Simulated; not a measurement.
# GaCs2F6Mo, r2SCAN with spin-orbit coupling: a self-consistent calculation at fixed positions

Program: an electronic-structure code (development build), plane waves with its own PAW datasets. The cell is a known structure type with other elements put in, at an estimated volume. It was generated, and needn't be a real material.

## Input

Lengths are in Å, energies in eV and positions fractional. Keys for the starting density, mixing and convergence are left out.

```yaml
crystal:
  lattice:
    - [0.0, 4.592157, 4.592157]
    - [4.592157, 0.0, 4.592157]
    - [4.592157, 4.592157, 0.0]
  atoms:
    - { symbol: Ga, position: [0.5, 0.5, 0.5] }
    - { symbol: Cs, position: [0.25, 0.25, 0.25] }
    - { symbol: Cs, position: [0.75, 0.75, 0.75] }
    - { symbol: F, position: [0.782, 0.218, 0.218] }
    - { symbol: F, position: [0.218, 0.782, 0.218] }
    - { symbol: F, position: [0.218, 0.782, 0.782] }
    - { symbol: F, position: [0.782, 0.218, 0.782] }
    - { symbol: F, position: [0.218, 0.218, 0.782] }
    - { symbol: F, position: [0.782, 0.782, 0.218] }
    - { symbol: Mo, position: [0.0, 0.0, 0.0] }
kpoints:
  mp_grid: { grid: [4, 4, 4], shift: [0.0, 0.0, 0.0] }
magnetization:
  noncollinear: true
  spin_orbit: true
scf:
  occupations: { method: cold, width: 0.159 }
hamiltonian:
  pseudopotentials: { kind: paw_fr }
  xc: r2scan
basis:
  ecutwfc: 500
```

## Result

- Free energy: -24960.6119 eV per cell, -2496.0612 eV per atom (its zero depends on the PAW datasets)
- Energy extrapolated to zero smearing: -24960.5792 eV per cell
- Valence electrons: 87
- k-points at the start of the run: 8
- Spin: spinor wavefunctions, with every site's spin moment under 0.01 μB

Electrons near each atom are the smooth valence density's integral over a sphere (radii in Å: Ga 1.40, Cs 1.40, F 0.96, Mo 1.40). The spheres may overlap, only waves up to 11 Å⁻¹ are summed, and the values aren't ionic charges.

| Atom | Electrons |
|---|---|
| Ga 1 | 11.45 |
| Cs 2 | 6.69 |
| Cs 3 | 6.69 |
| F 4 | 6.75 |
| F 5 | 6.75 |
| F 6 | 6.75 |
| F 7 | 6.75 |
| F 8 | 6.75 |
| F 9 | 6.75 |
| Mo 10 | 13.05 |

Long-wave Fourier components of the smooth valence density, as its integral over the cell times exp(-iG·r), in electrons:

| h k l | d, Å | Re | Im |
|---|---|---|---|
| 0 0 1 | 5.303 | 7.82 | 0.00 |
| 0 1 0 | 5.303 | 7.82 | 0.00 |
| 1 0 0 | 5.303 | 7.82 | 0.00 |
| 1 1 1 | 5.303 | 7.82 | 0.00 |
| 0 1 1 | 4.592 | 24.2 | 0.00 |
| 1 0 1 | 4.592 | 24.2 | 0.00 |
| 1 1 0 | 4.592 | 24.2 | 0.00 |
| 0 1 -1 | 3.247 | 14.9 | 0.00 |
| 1 0 -1 | 3.247 | 14.9 | 0.00 |
| 1 1 2 | 3.247 | 14.9 | 0.00 |
| 1 -1 0 | 3.247 | 14.9 | 0.00 |
| 1 2 1 | 3.247 | 14.9 | 0.00 |
| 2 1 1 | 3.247 | 14.9 | 0.00 |
| 0 1 2 | 2.769 | -3.41 | 0.00 |

A later search on this cell and these settings reached a state 210 meV per atom lower, so the state above isn't the ground state.
